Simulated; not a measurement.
# F6Ti2K2, PBE: a self-consistent calculation at fixed positions

Program: an electronic-structure code (development build), plane waves with its own PAW datasets. The cell is a known structure type with other elements put in, then strained and with its atoms displaced. It was generated, and needn't be a real material.

## Input

Lengths are in Å, energies in eV and positions fractional. Keys for the starting density, mixing and convergence are left out.

```yaml
crystal:
  lattice:
    - [-0.424644, 5.967745, -0.057267]
    - [2.753615, 2.920336, 4.361629]
    - [2.75522, 3.004775, -4.419987]
  atoms:
    - { symbol: F, position: [0.976137, 0.251604, 0.227515] }
    - { symbol: F, position: [0.078739, 0.745253, 0.742775] }
    - { symbol: F, position: [0.477076, 0.236351, 0.792605] }
    - { symbol: F, position: [0.503086, 0.767094, 0.234608] }
    - { symbol: F, position: [0.417096, 0.307963, 0.297422] }
    - { symbol: F, position: [0.570803, 0.724775, 0.709042] }
    - { symbol: Ti, position: [0.499548, 0.491838, 0.486449] }
    - { symbol: K, position: [0.001433, 0.253981, 0.761929] }
    - { symbol: K, position: [0.002801, 0.748512, 0.242664] }
    - { symbol: Ti, position: [0.498257, 0.999316, 0.001196] }
kpoints:
  mp_grid: { grid: [4, 4, 4], shift: [0.0, 0.5, 0.5] }
magnetization:
  spin_polarized: false
scf:
  occupations: { method: fermi_dirac }
  lower_state_search: "off"
hamiltonian:
  pseudopotentials: { kind: paw }
  xc: pbe
basis:
  ecutwfc: 420
```

## Result

- Free energy: -12934.1069 eV per cell, -1293.4107 eV per atom (its zero depends on the PAW datasets)
- Energy extrapolated to zero smearing: -12933.8821 eV per cell
- Valence electrons: 84
- k-points at the start of the run: 32
- Spin: not polarised

Electrons near each atom are the smooth valence density's integral over a sphere (radii in Å: F 0.96, Ti 1.40, K 1.40). The spheres may overlap, only waves up to 11 Å⁻¹ are summed, and the values aren't ionic charges.

| Atom | Electrons |
|---|---|
| F 1 | 6.70 |
| F 2 | 6.74 |
| F 3 | 6.72 |
| F 4 | 6.70 |
| F 5 | 6.76 |
| F 6 | 6.73 |
| Ti 7 | 11.43 |
| K 8 | 7.83 |
| K 9 | 7.82 |
| Ti 10 | 11.14 |

Long-wave Fourier components of the smooth valence density, as its integral over the cell times exp(-iG·r), in electrons:

| h k l | d, Å | Re | Im |
|---|---|---|---|
| 1 0 1 | 4.978 | 1.48 | 0.35 |
| 0 0 1 | 4.910 | 0.31 | -0.96 |
| 0 1 0 | 4.902 | -2.52 | -0.12 |
| 1 1 0 | 4.890 | -1.52 | -0.22 |
| 0 1 -1 | 4.390 | 18.2 | -3.31 |
| 1 0 0 | 4.374 | -17.1 | -3.56 |
| 1 1 1 | 4.045 | -16.7 | -1.56 |
| 1 -1 1 | 3.119 | -14.1 | -2.34 |
| 1 1 -1 | 3.079 | -14.2 | -0.74 |
| 1 0 2 | 2.996 | -13.2 | -2.15 |
| 2 1 1 | 2.982 | 17.2 | 3.55 |
| 0 1 1 | 2.958 | 15.1 | -0.29 |
| 1 2 0 | 2.954 | -13.5 | -0.42 |
| 1 -1 2 | 2.648 | 5.22 | 0.35 |

This state isn't known to be the ground state.
